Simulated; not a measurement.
# Ca2Cl2F2, PBE: a self-consistent calculation at fixed positions

Program: an electronic-structure code (development build), plane waves with its own PAW datasets. The cell matches entry 9011173 of the Crystallography Open Database, at 1.012 times its volume per atom.

## Input

Lengths are in Å, energies in eV and positions fractional. Keys for the starting density, mixing and convergence are left out.

```yaml
crystal:
  lattice:
    - [3.909428, 0.0, 0.0]
    - [0.0, 3.909428, 0.0]
    - [0.0, 0.0, 6.845013]
  atoms:
    - { symbol: Ca, position: [0.25, 0.25, 0.1962] }
    - { symbol: Ca, position: [0.75, 0.75, 0.8038] }
    - { symbol: Cl, position: [0.25, 0.25, 0.6432] }
    - { symbol: Cl, position: [0.75, 0.75, 0.3568] }
    - { symbol: F, position: [0.75, 0.25, 0.0] }
    - { symbol: F, position: [0.25, 0.75, 0.0] }
kpoints:
  mp_grid: { grid: [5, 5, 3], shift: [0.0, 0.0, 0.5] }
magnetization:
  spin_polarized: false
scf:
  occupations: { method: fermi_dirac }
  lower_state_search: "off"
hamiltonian:
  pseudopotentials: { kind: paw }
  xc: pbe
basis:
  ecutwfc: 420
```

## Result

- Free energy: -7422.8491 eV per cell, -1237.1415 eV per atom (its zero depends on the PAW datasets)
- Energy extrapolated to zero smearing: -7422.8491 eV per cell
- Valence electrons: 48
- k-points at the start of the run: 12
- Spin: not polarised

Electrons near each atom are the smooth valence density's integral over a sphere (radii in Å: Ca 1.40, Cl 1.28, F 0.96). The spheres may overlap, only waves up to 11 Å⁻¹ are summed, and the values aren't ionic charges.

| Atom | Electrons |
|---|---|
| Ca 1 | 8.40 |
| Ca 2 | 8.40 |
| Cl 3 | 6.26 |
| Cl 4 | 6.26 |
| F 5 | 6.73 |
| F 6 | 6.73 |

Long-wave Fourier components of the smooth valence density, as its integral over the cell times exp(-iG·r), in electrons:

| h k l | d, Å | Re | Im |
|---|---|---|---|
| 0 0 1 | 6.845 | 11.5 | 0.00 |
| 0 0 2 | 3.422 | 0.21 | 0.00 |
| 0 1 1 | 3.395 | -5.07 | 0.00 |
| 0 1 -1 | 3.395 | 5.07 | 0.00 |
| 1 0 1 | 3.395 | -5.07 | 0.00 |
| 1 0 -1 | 3.395 | 5.07 | 0.00 |
| 1 1 0 | 2.764 | -6.15 | 0.00 |
| 1 -1 0 | 2.764 | 6.15 | 0.00 |
| 0 1 2 | 2.575 | -11.5 | 0.00 |
| 0 1 -2 | 2.575 | 11.5 | 0.00 |
| 1 0 2 | 2.575 | -11.5 | 0.00 |
| 1 0 -2 | 2.575 | 11.5 | 0.00 |
| 1 1 1 | 2.563 | 10.2 | 0.00 |
| 1 1 -1 | 2.563 | 10.2 | 0.00 |

This state isn't known to be the ground state.
